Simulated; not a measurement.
# N2SbTh2, r2SCAN with spin-orbit coupling: a self-consistent calculation at fixed positions

Program: an electronic-structure code (development build), plane waves with its own PAW datasets. The cell is strained, with displaced atoms. It was generated, and needn't be a real material.

## Input

Lengths are in Å, energies in eV and positions fractional. Keys for the starting density, mixing and convergence are left out.

```yaml
crystal:
  lattice:
    - [-0.028818, 4.108978, -0.17256]
    - [4.098282, -0.028818, -0.052658]
    - [2.122972, 2.329242, -6.772944]
  atoms:
    - { symbol: "N", position: [0.268659, 0.711881, 0.483257] }
    - { symbol: "N", position: [0.698189, 0.308475, 0.491207] }
    - { symbol: Sb, position: [0.06286, 0.028739, 0.965513] }
    - { symbol: Th, position: [0.360792, 0.359766, 0.305878] }
    - { symbol: Th, position: [0.578638, 0.591368, 0.738164] }
kpoints:
  mp_grid: { grid: [5, 5, 3], shift: [0.0, 0.5, 0.5] }
magnetization:
  noncollinear: true
  spin_orbit: true
scf:
  occupations: { method: fermi_dirac }
hamiltonian:
  pseudopotentials: { kind: paw_fr }
  xc: r2scan
basis:
  ecutwfc: 500
```

## Result

- Free energy: -33689.8877 eV per cell, -6737.9775 eV per atom (its zero depends on the PAW datasets)
- Energy extrapolated to zero smearing: -33689.8276 eV per cell
- Valence electrons: 49
- k-points at the start of the run: 38
- Spin: spinor wavefunctions, with every site's spin moment under 0.01 μB

Electrons near each atom are the smooth valence density's integral over a sphere (radii in Å: N 1.02, Sb 1.40, Th 1.40). The spheres may overlap, only waves up to 11 Å⁻¹ are summed, and the values aren't ionic charges.

| Atom | Electrons |
|---|---|
| N 1 | 4.84 |
| N 2 | 4.84 |
| Sb 3 | 13.37 |
| Th 4 | 8.66 |
| Th 5 | 8.54 |

Long-wave Fourier components of the smooth valence density, as its integral over the cell times exp(-iG·r), in electrons:

| h k l | d, Å | Re | Im |
|---|---|---|---|
| 0 0 1 | 6.641 | -0.39 | 2.62 |
| 1 0 1 | 4.013 | 7.02 | -1.95 |
| 0 1 1 | 3.945 | 7.81 | 0.36 |
| 0 1 0 | 3.885 | -0.44 | -3.17 |
| 1 0 0 | 3.824 | -0.60 | -6.06 |
| 0 0 2 | 3.320 | 8.18 | 7.70 |
| 1 0 2 | 3.144 | 16.3 | -0.69 |
| 0 1 2 | 3.048 | 13.9 | 1.09 |
| 0 1 -1 | 2.967 | 15.8 | -1.97 |
| 1 -1 0 | 2.920 | 9.86 | -2.61 |
| 1 0 -1 | 2.886 | 13.9 | -3.17 |
| 1 1 1 | 2.874 | 7.71 | -2.53 |
| 1 1 2 | 2.717 | 10.8 | -0.14 |
| 1 -1 1 | 2.715 | 12.1 | 1.55 |

A later search on this cell and these settings reached a state 3.9 meV per atom lower, so the state above isn't the ground state.
